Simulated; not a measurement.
# Zn, a composed functional: a self-consistent calculation at fixed positions

Program: an electronic-structure code (development build), plane waves with its own PAW datasets. The system is an isolated atom, molecule or cluster in a periodic box.

## Input

Lengths are in Å, energies in eV and positions fractional. Keys for the starting density, mixing and convergence are left out.

```yaml
crystal:
  lattice:
    - [10.504199, 0.0, 0.0]
    - [0.0, 8.911244, 0.0]
    - [0.0, 0.0, 11.738462]
  atoms:
    - { symbol: Zn, position: [0.991489, 0.811384, 0.515435] }
kpoints:
  mp_grid: { grid: [1, 1, 1], shift: [0.0, 0.0, 0.0] }
magnetization:
  spin_polarized: false
scf:
  occupations: { method: methfessel_paxton, width: 0.0542 }
  lower_state_search: "off"
hamiltonian:
  pseudopotentials: { kind: paw }
  xc: { exchange: r2scan, correlation: pbe }
basis:
  ecutwfc: 500
```

## Result

- Free energy: -3323.2859 eV per cell, -3323.2859 eV per atom (its zero depends on the PAW datasets)
- Energy extrapolated to zero smearing: -3323.2859 eV per cell
- Valence electrons: 12
- k-points at the start of the run: 1
- Spin: not polarised

Electrons near each atom are the smooth valence density's integral over a sphere (radii in Å: Zn 1.40). The spheres may overlap, only waves up to 11 Å⁻¹ are summed, and the values aren't ionic charges.

| Atom | Electrons |
|---|---|
| Zn 1 | 10.82 |

Long-wave Fourier components of the smooth valence density, as its integral over the cell times exp(-iG·r), in electrons:

| h k l | d, Å | Re | Im |
|---|---|---|---|
| 0 0 1 | 11.739 | -11.6 | 1.13 |
| 1 0 0 | 10.504 | 11.5 | 0.62 |
| 0 1 0 | 8.911 | 4.29 | 10.6 |
| 1 0 1 | 7.828 | -11.2 | 0.49 |
| 1 0 -1 | 7.828 | -11.1 | -1.68 |
| 0 1 1 | 7.098 | -5.15 | -9.82 |
| 0 1 -1 | 7.098 | -3.16 | -10.6 |
| 1 1 0 | 6.795 | 3.59 | 10.4 |
| 1 -1 0 | 6.795 | 4.68 | -9.97 |
| 1 1 1 | 5.881 | -4.47 | -9.76 |
| 1 1 -1 | 5.881 | -2.50 | -10.4 |
| 1 -1 1 | 5.881 | -3.60 | 10.1 |
| 1 -1 -1 | 5.881 | -5.48 | 9.23 |
| 0 0 2 | 5.869 | 10.5 | -2.07 |

This state isn't known to be the ground state.
